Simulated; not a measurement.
# Nd2Nb2O6, r2SCAN +U: a self-consistent calculation at fixed positions

Program: an electronic-structure code (development build), plane waves with its own PAW datasets. The cell is a known structure type with other elements put in, at an estimated volume. It was generated, and needn't be a real material.

## Input

Lengths are in Å, energies in eV and positions fractional. Keys for the starting density, mixing and convergence are left out.

```yaml
crystal:
  lattice:
    - [5.82104723, 0.0, 0.0]
    - [-2.91052311, 5.04117516, 0.0]
    - [0.0, -3.36077978, 5.10127478]
  atoms:
    - { symbol: Nd, position: [0.2762, 0.5524, 0.8286] }
    - { symbol: Nd, position: [0.7762, 0.5524, 0.3286] }
    - { symbol: Nb, position: [0.0093, 0.0186, 0.0279] }
    - { symbol: Nb, position: [0.5093, 0.0186, 0.5279] }
    - { symbol: O, position: [0.1402, 0.4963, 0.2499] }
    - { symbol: O, position: [0.7536, 0.8938, 0.2499] }
    - { symbol: O, position: [0.3561, 0.1097, 0.2499] }
    - { symbol: O, position: [0.2536, 0.1097, 0.7499] }
    - { symbol: O, position: [0.8561, 0.4963, 0.7499] }
    - { symbol: O, position: [0.6402, 0.8938, 0.7499] }
kpoints:
  mp_grid: { grid: [4, 4, 4], shift: [0.0, 0.0, 0.0] }
magnetization:
  spin_polarized: true
scf:
  occupations: { method: gaussian, width: 0.1076 }
hamiltonian:
  pseudopotentials: { kind: paw }
  xc: r2scan
  hubbard:
    projectors: all-electron-ortho-atomic
    sites: [{ species: Nb, l: d, u_eff: 3.99 }]
basis:
  ecutwfc: 500
```

## Result

- Free energy: -27236.6990 eV per cell, -2723.6699 eV per atom (its zero depends on the PAW datasets)
- Energy extrapolated to zero smearing: -27236.6980 eV per cell
- Valence electrons: 90
- k-points at the start of the run: 36 (the crystal's symmetry wasn't imposed)
- Spin: collinear
- Total spin moment of the cell: about 10.0 μB

Electrons near each atom are the smooth valence density's integral over a sphere (radii in Å: Nd 1.40, Nb 1.40, O 0.95). The spheres may overlap, only waves up to 11 Å⁻¹ are summed, and the values aren't ionic charges. The spin moments are the program's own, from other spheres that don't overlap.

| Atom | Electrons | Spin moment, μB |
|---|---|---|
| Nd 1 | 11.49 | 3.02 |
| Nd 2 | 11.49 | 3.02 |
| Nb 3 | 11.27 | 0.97 |
| Nb 4 | 11.27 | 0.97 |
| O 5 | 5.73 | -0.01 |
| O 6 | 5.73 | -0.01 |
| O 7 | 5.73 | -0.01 |
| O 8 | 5.73 | -0.01 |
| O 9 | 5.73 | -0.01 |
| O 10 | 5.73 | -0.01 |

Long-wave Fourier components of the smooth valence density, as its integral over the cell times exp(-iG·r), in electrons:

| h k l | d, Å | Re | Im |
|---|---|---|---|
| 0 1 0 | 4.210 | 6.45 | 3.39 |
| 1 0 -1 | 4.210 | 6.45 | -3.39 |
| 1 -1 1 | 4.210 | 6.45 | 3.39 |
| 1 0 1 | 3.048 | 18.9 | -11.8 |
| 1 -1 -1 | 3.048 | 18.9 | 11.8 |
| 0 1 -2 | 3.048 | 18.9 | 11.8 |
| 1 1 -1 | 2.910 | 13.4 | 0.00 |
| 1 -2 1 | 2.910 | 13.4 | 0.00 |
| 2 -1 0 | 2.910 | 13.4 | 0.00 |
| 0 0 2 | 2.551 | -19.4 | 4.92 |
| 1 1 0 | 2.528 | -17.9 | -0.06 |
| 1 -2 0 | 2.528 | 17.9 | -0.06 |
| 2 -1 1 | 2.528 | 17.9 | 0.06 |
| 2 -1 -1 | 2.528 | -17.9 | 0.06 |

This state isn't known to be the ground state. An open f shell has many self-consistent states, and a run often ends in a higher one.
